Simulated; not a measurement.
# CI3, r2SCAN: a self-consistent calculation at fixed positions

Program: an electronic-structure code (development build), plane waves with its own PAW datasets. The system is an isolated atom, molecule or cluster in a periodic box.

## Input

Lengths are in Å, energies in eV and positions fractional. Keys for the starting density, mixing and convergence are left out.

```yaml
crystal:
  lattice:
    - [10.607117, 0.0, 0.0]
    - [0.0, 12.500239, 0.0]
    - [0.0, 0.0, 12.38082]
  atoms:
    - { symbol: C, position: [0.558210414, 0.500893635, 0.466366475], spin: 1.0 }
    - { symbol: I, position: [0.499984367, 0.36756671, 0.369422048] }
    - { symbol: I, position: [0.428078342, 0.63243329, 0.440228395] }
    - { symbol: I, position: [0.571921658, 0.458074125, 0.630577952] }
kpoints:
  mp_grid: { grid: [1, 1, 1], shift: [0.0, 0.0, 0.0] }
magnetization:
  spin_polarized: true
scf:
  occupations: { method: gaussian, width: 0.0164 }
hamiltonian:
  pseudopotentials: { kind: paw }
  xc: r2scan
basis:
  ecutwfc: 500
```

## Result

- Free energy: -22832.0241 eV per cell, -5708.0060 eV per atom (its zero depends on the PAW datasets)
- Energy extrapolated to zero smearing: -22832.0241 eV per cell
- Valence electrons: 55
- k-points at the start of the run: 1
- Spin: collinear
- Total spin moment of the cell: about 1.0 μB

Electrons near each atom are the smooth valence density's integral over a sphere (radii in Å: C 1.06, I 1.40). The spheres may overlap, only waves up to 11 Å⁻¹ are summed, and the values aren't ionic charges. The spin moments are the program's own, from other spheres that don't overlap.

| Atom | Electrons | Spin moment, μB |
|---|---|---|
| C 1 | 3.54 | 0.46 |
| I 2 | 15.10 | 0.04 |
| I 3 | 15.08 | 0.04 |
| I 4 | 15.12 | 0.04 |

Long-wave Fourier components of the smooth valence density, as its integral over the cell times exp(-iG·r), in electrons:

| h k l | d, Å | Re | Im |
|---|---|---|---|
| 0 1 0 | 12.500 | -41.8 | -4.22 |
| 0 0 1 | 12.381 | -41.4 | -6.81 |
| 1 0 0 | 10.607 | -48.8 | 1.40 |
| 0 1 1 | 8.796 | 30.0 | 1.29 |
| 0 1 -1 | 8.796 | 32.5 | -1.44 |
| 1 1 0 | 8.088 | 43.7 | 1.47 |
| 1 -1 0 | 8.088 | 30.1 | -7.98 |
| 1 0 1 | 8.055 | 29.5 | 7.38 |
| 1 0 -1 | 8.055 | 43.8 | -6.65 |
| 1 1 1 | 6.771 | -25.3 | -1.72 |
| 1 1 -1 | 6.771 | -41.1 | 3.25 |
| 1 -1 1 | 6.771 | -17.7 | 0.70 |
| 1 -1 -1 | 6.771 | -26.0 | 3.50 |
| 0 2 0 | 6.250 | 13.5 | 7.33 |

This state isn't known to be the ground state.
